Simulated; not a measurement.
# HoRh3B, PBE: a self-consistent calculation at fixed positions

Program: an electronic-structure code (development build), plane waves with its own PAW datasets. The cell matches entry 1511183 of the Crystallography Open Database, at 1.024 times its volume per atom.

## Input

Lengths are in Å, energies in eV and positions fractional. Keys for the starting density, mixing and convergence are left out.

```yaml
crystal:
  lattice:
    - [4.18320661, 0.0, 0.0]
    - [0.0, 4.18320661, 0.0]
    - [0.0, 0.0, 4.18320661]
  atoms:
    - { symbol: Ho, position: [0.0, 0.0, 0.0] }
    - { symbol: Rh, position: [0.0, 0.5, 0.5] }
    - { symbol: Rh, position: [0.5, 0.0, 0.5] }
    - { symbol: Rh, position: [0.5, 0.5, 0.0] }
    - { symbol: B, position: [0.5, 0.5, 0.5] }
kpoints:
  mp_grid: { grid: [4, 4, 4], shift: [0.0, 0.0, 0.0] }
magnetization:
  spin_polarized: true
scf:
  occupations: { method: gaussian, width: 0.1194 }
hamiltonian:
  pseudopotentials: { kind: paw }
  xc: pbe
basis:
  ecutwfc: 420
```

## Result

- Free energy: -30687.4357 eV per cell, -6137.4871 eV per atom (its zero depends on the PAW datasets)
- Energy extrapolated to zero smearing: -30687.4290 eV per cell
- Valence electrons: 75
- k-points at the start of the run: 36 (the crystal's symmetry wasn't imposed)
- Spin: collinear
- Total spin moment of the cell: about 4.0 μB

Electrons near each atom are the smooth valence density's integral over a sphere (radii in Å: Ho 1.40, Rh 1.40, B 1.15). The spheres may overlap, only waves up to 11 Å⁻¹ are summed, and the values aren't ionic charges. The spin moments are the program's own, from other spheres that don't overlap.

| Atom | Electrons | Spin moment, μB |
|---|---|---|
| Ho 1 | 18.95 | 3.85 |
| Rh 2 | 16.47 | 0.04 |
| Rh 3 | 16.47 | 0.04 |
| Rh 4 | 16.47 | 0.04 |
| B 5 | 3.45 | 0.00 |

Long-wave Fourier components of the smooth valence density, as its integral over the cell times exp(-iG·r), in electrons:

| h k l | d, Å | Re | Im |
|---|---|---|---|
| 0 0 1 | 4.183 | 0.99 | 0.00 |
| 0 1 0 | 4.183 | 0.99 | 0.00 |
| 1 0 0 | 4.183 | 0.99 | 0.00 |
| 0 1 1 | 2.958 | 4.03 | 0.00 |
| 0 1 -1 | 2.958 | 4.03 | 0.00 |
| 1 0 1 | 2.958 | 4.03 | 0.00 |
| 1 0 -1 | 2.958 | 4.03 | 0.00 |
| 1 1 0 | 2.958 | 4.03 | 0.00 |
| 1 -1 0 | 2.958 | 4.03 | 0.00 |
| 1 1 1 | 2.415 | 36.2 | 0.00 |
| 1 1 -1 | 2.415 | 36.2 | 0.00 |
| 1 -1 1 | 2.415 | 36.2 | 0.00 |
| 1 -1 -1 | 2.415 | 36.2 | 0.00 |
| 0 0 2 | 2.092 | 31.7 | 0.00 |

This state isn't known to be the ground state. An open f shell has many self-consistent states, and a run often ends in a higher one.
